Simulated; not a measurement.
# TbC2, r2SCAN0: a self-consistent calculation at fixed positions

Program: an electronic-structure code (development build), plane waves with its own PAW datasets. The cell is a known structure type with other elements put in, at an estimated volume. It was generated, and needn't be a real material.

## Input

Lengths are in Å, energies in eV and positions fractional. Keys for the starting density, mixing and convergence are left out.

```yaml
crystal:
  lattice:
    - [0.0, 3.802178, 0.0]
    - [3.802178, 0.0, 0.0]
    - [1.901089, 1.901089, -3.175892]
  atoms:
    - { symbol: Tb, position: [0.0, 0.0, 0.0], spin: 6.0 }
    - { symbol: C, position: [0.403, 0.403, 0.194], spin: 0.0 }
    - { symbol: C, position: [0.597, 0.597, 0.806], spin: 0.0 }
kpoints:
  mp_grid: { grid: [3, 3, 3], shift: [0, 0, 0] }
magnetization:
  spin_polarized: true
scf:
  occupations: { method: fermi_dirac, width: 0.1251 }
hamiltonian:
  pseudopotentials: { kind: paw }
  xc: r2scan0
basis:
  ecutwfc: 500
```

## Result

The hybrid ran on the mesh above. Its free energy and density were then corrected to a 6×6×6 mesh, by adding the change that an r2SCAN run showed between the two meshes.

- Free energy: -10458.0453 eV per cell, -3486.0151 eV per atom (its zero depends on the PAW datasets)
- Valence electrons: 27
- k-points at the start of the run: 6
- Spin: collinear
- Total spin moment of the cell: about 5.9 μB

Electrons near each atom are the smooth valence density's integral over a sphere (radii in Å: Tb 1.40, C 1.06). The spheres may overlap, only waves up to 11 Å⁻¹ are summed, and the values aren't ionic charges. The spin moments are the program's own, from other spheres that don't overlap.

| Atom | Electrons | Spin moment, μB |
|---|---|---|
| Tb 1 | 16.58 | 5.97 |
| C 2 | 4.37 | -0.02 |
| C 3 | 4.37 | -0.02 |

Long-wave Fourier components of the smooth valence density, as its integral over the cell times exp(-iG·r), in electrons:

| h k l | d, Å | Re | Im |
|---|---|---|---|
| 0 1 0 | 3.262 | 7.94 | 0.00 |
| 0 1 1 | 3.262 | 7.94 | 0.00 |
| 1 0 0 | 3.262 | 7.94 | 0.00 |
| 1 0 1 | 3.262 | 7.94 | 0.00 |
| 0 0 1 | 3.176 | 13.4 | 0.00 |
| 1 1 1 | 2.688 | 14.8 | 0.00 |
| 1 -1 0 | 2.688 | 14.8 | 0.00 |
| 1 1 0 | 2.052 | 8.76 | 0.00 |
| 1 1 2 | 2.052 | 8.76 | 0.00 |
| 1 -1 1 | 2.052 | 8.76 | 0.00 |
| 1 -1 -1 | 2.052 | 8.76 | 0.00 |
| 0 2 1 | 1.901 | 9.28 | 0.00 |
| 2 0 1 | 1.901 | 9.28 | 0.00 |
| 0 1 2 | 1.850 | 7.17 | 0.00 |

A later search on this cell and these settings reached a state 3.2 meV per atom lower, so the state above isn't the ground state. A hybrid can settle in a wrong state on a partly filled d or f shell, so these values are doubtful.
